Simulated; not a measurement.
# S2TlCo2, PBE: a self-consistent calculation at fixed positions

Program: an electronic-structure code (development build), plane waves with its own PAW datasets. The cell is strained, with displaced atoms. It was generated, and needn't be a real material.

## Input

Lengths are in Å, energies in eV and positions fractional. Keys for the starting density, mixing and convergence are left out.

```yaml
crystal:
  lattice:
    - [-0.049862, 3.586597, -0.031451]
    - [3.641398, -0.049862, 0.001851]
    - [1.792562, 1.822828, -6.319036]
  atoms:
    - { symbol: S, position: [0.343215, 0.352465, 0.314788] }
    - { symbol: S, position: [0.679583, 0.661895, 0.685321] }
    - { symbol: Tl, position: [0.000304, 0.995421, 0.984382] }
    - { symbol: Co, position: [0.77455, 0.242529, 0.508323] }
    - { symbol: Co, position: [0.286083, 0.750618, 0.487929] }
kpoints:
  mp_grid: { grid: [5, 5, 3], shift: [0.5, 0.0, 0.0] }
magnetization:
  spin_polarized: false
scf:
  occupations: { method: fermi_dirac }
  lower_state_search: "off"
hamiltonian:
  pseudopotentials: { kind: paw }
  xc: pbe
basis:
  ecutwfc: 420
```

## Result

- Free energy: -23501.9957 eV per cell, -4700.3991 eV per atom (its zero depends on the PAW datasets)
- Energy extrapolated to zero smearing: -23501.9015 eV per cell
- Valence electrons: 59
- k-points at the start of the run: 38
- Spin: not polarised

Electrons near each atom are the smooth valence density's integral over a sphere (radii in Å: S 1.32, Tl 1.40, Co 1.39). The spheres may overlap, only waves up to 11 Å⁻¹ are summed, and the values aren't ionic charges.

| Atom | Electrons |
|---|---|
| S 1 | 5.87 |
| S 2 | 5.82 |
| Tl 3 | 11.17 |
| Co 4 | 17.60 |
| Co 5 | 17.56 |

Long-wave Fourier components of the smooth valence density, as the integral over the cell of the density times exp(-iG·r), in electrons:

| h k l | d, Å | Re | Im |
|---|---|---|---|
| 0 0 1 | 6.303 | -24.4 | 0.70 |
| 0 1 0 | 3.498 | 5.00 | 0.40 |
| 0 1 1 | 3.497 | 5.48 | 1.19 |
| 1 0 1 | 3.464 | 3.24 | 1.17 |
| 1 0 0 | 3.433 | 3.79 | 0.39 |
| 0 0 2 | 3.152 | 28.9 | 2.02 |
| 0 1 -1 | 2.752 | 8.40 | -0.64 |
| 1 0 2 | 2.751 | 12.6 | 0.52 |
| 0 1 2 | 2.751 | 7.95 | 1.07 |
| 1 0 -1 | 2.704 | 12.6 | -1.39 |
| 1 -1 0 | 2.590 | -13.0 | 4.64 |
| 1 1 1 | 2.520 | -13.4 | 3.85 |
| 1 -1 1 | 2.407 | 25.9 | -4.05 |
| 1 -1 -1 | 2.385 | 25.1 | -5.54 |

This state isn't known to be the ground state. Spin polarisation was switched off, and a magnetic state may lie much lower.
